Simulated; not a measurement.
# Dy4Fe4Si4, PBE: a self-consistent calculation at fixed positions

Program: an electronic-structure code (development build), plane waves with its own PAW datasets. The cell is a known structure type with other elements put in, then strained and with its atoms displaced. It was generated, and needn't be a real material.

## Input

Lengths are in Å, energies in eV and positions fractional. Keys for the starting density, mixing and convergence are left out.

```yaml
crystal:
  lattice:
    - [6.912166, -0.030835, -0.003863]
    - [-0.018674, 4.234779, 0.014724]
    - [-0.003987, 0.025093, 7.119482]
  atoms:
    - { symbol: Dy, position: [0.983313, 0.249082, 0.681726] }
    - { symbol: Dy, position: [0.504744, 0.744263, 0.19178] }
    - { symbol: Dy, position: [0.489352, 0.273609, 0.819664] }
    - { symbol: Dy, position: [0.004031, 0.736227, 0.316342] }
    - { symbol: Fe, position: [0.157704, 0.254859, 0.076206] }
    - { symbol: Fe, position: [0.349429, 0.761916, 0.566135] }
    - { symbol: Fe, position: [0.648901, 0.241962, 0.431273] }
    - { symbol: Fe, position: [0.849555, 0.749257, 0.932696] }
    - { symbol: Si, position: [0.293587, 0.247192, 0.393502] }
    - { symbol: Si, position: [0.19838, 0.737324, 0.901608] }
    - { symbol: Si, position: [0.803227, 0.256147, 0.104723] }
    - { symbol: Si, position: [0.700071, 0.747092, 0.606983] }
kpoints:
  mp_grid: { grid: [3, 4, 3], shift: [0.5, 0.0, 0.5] }
magnetization:
  spin_polarized: false
scf:
  occupations: { method: fermi_dirac }
  lower_state_search: "off"
hamiltonian:
  pseudopotentials: { kind: paw }
  xc: pbe
basis:
  ecutwfc: 420
```

## Result

- Free energy: -62878.0703 eV per cell, -5239.8392 eV per atom (its zero depends on the PAW datasets)
- Energy extrapolated to zero smearing: -62876.5362 eV per cell
- Valence electrons: 160
- k-points at the start of the run: 19
- Spin: not polarised

Electrons near each atom are the smooth valence density's integral over a sphere (radii in Å: Dy 1.40, Fe 1.40, Si 1.40). The spheres may overlap, only waves up to 11 Å⁻¹ are summed, and the values aren't ionic charges.

| Atom | Electrons |
|---|---|
| Dy 1 | 18.00 |
| Dy 2 | 18.01 |
| Dy 3 | 18.00 |
| Dy 4 | 18.02 |
| Fe 5 | 15.81 |
| Fe 6 | 15.75 |
| Fe 7 | 15.76 |
| Fe 8 | 15.79 |
| Si 9 | 3.55 |
| Si 10 | 3.50 |
| Si 11 | 3.51 |
| Si 12 | 3.53 |

Long-wave Fourier components of the smooth valence density, as its integral over the cell times exp(-iG·r), in electrons:

| h k l | d, Å | Re | Im |
|---|---|---|---|
| 0 0 1 | 7.119 | -0.94 | -1.68 |
| 1 0 0 | 6.912 | -0.51 | 0.23 |
| 1 0 -1 | 4.962 | 7.03 | -1.00 |
| 1 0 1 | 4.957 | 4.18 | -0.55 |
| 0 1 0 | 4.235 | -3.17 | 0.09 |
| 0 1 1 | 3.651 | 24.0 | -0.46 |
| 0 1 -1 | 3.628 | -29.3 | -0.38 |
| 1 -1 0 | 3.625 | 0.22 | -0.16 |
| 1 1 0 | 3.597 | 0.23 | 0.56 |
| 0 0 2 | 3.560 | -4.63 | 0.55 |
| 2 0 0 | 3.456 | 33.5 | 3.48 |
| 1 -1 -1 | 3.239 | 33.8 | -2.41 |
| 1 -1 1 | 3.222 | 35.3 | 0.53 |
| 1 1 1 | 3.217 | -30.3 | 5.57 |

This state isn't known to be the ground state.
